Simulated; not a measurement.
# Lu2, r2SCAN: a self-consistent calculation at fixed positions

Program: an electronic-structure code (development build), plane waves with its own PAW datasets. The cell is disordered. It was generated, and needn't be a real material.

## Input

Lengths are in Å, energies in eV and positions fractional. Keys for the starting density, mixing and convergence are left out.

```yaml
crystal:
  lattice:
    - [4.186903, -0.358598, -0.730271]
    - [-0.168209, 3.896537, 0.441127]
    - [0.418904, 0.426417, 3.784407]
  atoms:
    - { symbol: Lu, position: [0.097101, 0.0774, 0.979282] }
    - { symbol: Lu, position: [0.580446, 0.665688, 0.526303] }
kpoints:
  mp_grid: { grid: [4, 5, 5], shift: [0.5, 0.5, 0.0] }
magnetization:
  spin_polarized: false
scf:
  occupations: { method: gaussian, width: 0.0108 }
  lower_state_search: "off"
hamiltonian:
  pseudopotentials: { kind: paw }
  xc: r2scan
basis:
  ecutwfc: 500
```

## Result

- Free energy: -29486.7423 eV per cell, -14743.3711 eV per atom (its zero depends on the PAW datasets)
- Energy extrapolated to zero smearing: -29486.7423 eV per cell
- Valence electrons: 50
- k-points at the start of the run: 50
- Spin: not polarised

Electrons near each atom are the smooth valence density's integral over a sphere (radii in Å: Lu 1.40). The spheres may overlap, only waves up to 11 Å⁻¹ are summed, and the values aren't ionic charges.

| Atom | Electrons |
|---|---|
| Lu 1 | 22.82 |
| Lu 2 | 22.82 |

Long-wave Fourier components of the smooth valence density, as its integral over the cell times exp(-iG·r), in electrons:

| h k l | d, Å | Re | Im |
|---|---|---|---|
| 1 0 0 | 4.217 | -1.13 | -1.81 |
| 0 1 0 | 3.798 | 7.31 | 7.63 |
| 0 0 1 | 3.737 | 0.10 | 5.64 |
| 1 -1 0 | 3.029 | 31.8 | 6.64 |
| 0 1 1 | 2.995 | 22.0 | -21.8 |
| 1 0 -1 | 2.856 | 27.8 | -16.7 |
| 1 0 1 | 2.741 | 27.0 | -17.5 |
| 1 1 0 | 2.652 | 7.63 | -29.9 |
| 1 -1 -1 | 2.618 | 3.17 | -13.9 |
| 0 1 -1 | 2.422 | 21.7 | -20.1 |
| 1 1 1 | 2.297 | 10.1 | 2.39 |
| 1 -1 1 | 2.155 | 0.91 | -4.79 |
| 2 0 0 | 2.108 | 11.7 | -23.9 |
| 1 1 -1 | 2.050 | 1.93 | 0.53 |

This state isn't known to be the ground state.
